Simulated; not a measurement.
# TiS2Li, HSE06: a self-consistent calculation at fixed positions

Program: an electronic-structure code (development build), plane waves with its own PAW datasets. The cell is strained, with displaced atoms. It was generated, and needn't be a real material.

## Input

Lengths are in Å, energies in eV and positions fractional. Keys for the starting density, mixing and convergence are left out.

```yaml
crystal:
  lattice:
    - [3.330055, 0.006187, 0.003028]
    - [-1.659669, 2.878618, -0.009151]
    - [0.005064, -0.014747, 5.586651]
  atoms:
    - { symbol: Ti, position: [0.980881, 0.985549, 5.3e-05], spin: 1.0 }
    - { symbol: S, position: [0.290213, 0.614557, 0.236804] }
    - { symbol: S, position: [0.656171, 0.350984, 0.738615] }
    - { symbol: Li, position: [0.070428, 0.04499, 0.497521] }
kpoints:
  mp_grid: { grid: [6, 6, 3], shift: [0, 0, 0] }
magnetization:
  spin_polarized: true
scf:
  occupations: { method: fermi_dirac, width: 0.0743 }
hamiltonian:
  pseudopotentials: { kind: paw }
  xc: hse06
basis:
  ecutwfc: 420
```

## Result

- Free energy: -4514.2830 eV per cell, -1128.5707 eV per atom (its zero depends on the PAW datasets)
- Energy extrapolated to zero smearing: -4514.2754 eV per cell
- Valence electrons: 27
- k-points at the start of the run: 56
- Spin: collinear
- Total spin moment of the cell: about -0.8 μB

Electrons near each atom are the smooth valence density's integral over a sphere (radii in Å: Ti 1.40, S 1.32, Li 1.40). The spheres may overlap, only waves up to 11 Å⁻¹ are summed, and the values aren't ionic charges. The spin moments are the program's own, from other spheres that don't overlap.

| Atom | Electrons | Spin moment, μB |
|---|---|---|
| Ti 1 | 11.39 | -0.51 |
| S 2 | 5.71 | 0.01 |
| S 3 | 5.63 | 0.02 |
| Li 4 | 3.55 | -0.01 |

Long-wave Fourier components of the smooth valence density, as its integral over the cell times exp(-iG·r), in electrons:

| h k l | d, Å | Re | Im |
|---|---|---|---|
| 0 0 1 | 5.587 | 7.64 | -0.02 |
| 1 0 0 | 2.888 | 6.66 | -0.32 |
| 0 1 0 | 2.882 | 5.42 | -0.26 |
| 1 -1 0 | 2.879 | 6.90 | -0.21 |
| 0 0 2 | 2.793 | 3.93 | -0.69 |
| 1 0 -1 | 2.567 | 8.27 | 1.88 |
| 0 1 -1 | 2.567 | 1.77 | 1.00 |
| 1 0 1 | 2.564 | 1.26 | 0.60 |
| 1 -1 1 | 2.563 | 8.14 | 0.93 |
| 0 1 1 | 2.555 | 7.35 | 1.57 |
| 1 -1 -1 | 2.555 | 1.04 | 0.55 |
| 0 1 -2 | 2.011 | 7.28 | -0.07 |
| 1 -1 2 | 2.009 | 6.95 | 0.08 |
| 1 0 -2 | 2.009 | 6.81 | -0.09 |

This state isn't known to be the ground state. A hybrid can settle in a wrong state on a partly filled d or f shell, so these values are doubtful.
